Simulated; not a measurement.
# Se3, PBE: a self-consistent calculation at fixed positions

Program: an electronic-structure code (development build), plane waves with its own PAW datasets. The cell is a slab in vacuum. It was generated, and needn't be a real material.

## Input

Lengths are in Å, energies in eV and positions fractional. Keys for the starting density, mixing and convergence are left out.

```yaml
crystal:
  lattice:
    - [3.68247, 0.0, 0.0]
    - [1.817273, -3.192037, 0.0]
    - [0.0, 0.0, 14.506626]
  atoms:
    - { symbol: Se, position: [0.966989, 0.00801, 0.212786] }
    - { symbol: Se, position: [0.255945, 0.434845, 0.303764] }
    - { symbol: Se, position: [0.676097, 0.689244, 0.107963] }
kpoints:
  mp_grid: { grid: [6, 6, 1], shift: [0.0, 0.5, 0.0] }
magnetization:
  spin_polarized: false
scf:
  occupations: { method: fermi_dirac }
  lower_state_search: "off"
hamiltonian:
  pseudopotentials: { kind: paw }
  xc: pbe
basis:
  ecutwfc: 420
```

## Result

- Free energy: -16406.0743 eV per cell, -5468.6914 eV per atom (its zero depends on the PAW datasets)
- Energy extrapolated to zero smearing: -16406.0708 eV per cell
- Valence electrons: 48
- k-points at the start of the run: 18
- Spin: not polarised

Electrons near each atom are the smooth valence density's integral over a sphere (radii in Å: Se 1.40). The spheres may overlap, only waves up to 11 Å⁻¹ are summed, and the values aren't ionic charges.

| Atom | Electrons |
|---|---|
| Se 1 | 15.15 |
| Se 2 | 15.13 |
| Se 3 | 14.92 |

Long-wave Fourier components of the smooth valence density, as its integral over the cell times exp(-iG·r), in electrons:

| h k l | d, Å | Re | Im |
|---|---|---|---|
| 0 0 1 | 14.507 | 10.6 | -39.8 |
| 0 0 2 | 7.253 | -21.5 | -11.8 |
| 0 0 3 | 4.835 | -3.23 | 5.28 |
| 0 0 4 | 3.627 | -1.26 | -7.13 |
| 1 0 0 | 3.200 | 5.45 | 1.09 |
| 0 1 0 | 3.192 | -3.42 | 5.36 |
| 1 1 0 | 3.179 | -0.55 | 3.76 |
| 1 0 1 | 3.125 | -3.31 | 4.99 |
| 1 0 -1 | 3.125 | 0.81 | 18.9 |
| 0 1 1 | 3.118 | 4.49 | 10.9 |
| 0 1 -1 | 3.118 | 1.06 | 7.76 |
| 1 1 1 | 3.106 | 4.25 | -11.6 |
| 1 1 -1 | 3.106 | -8.09 | -7.35 |
| 1 0 2 | 2.928 | 7.03 | 8.17 |

This state isn't known to be the ground state.
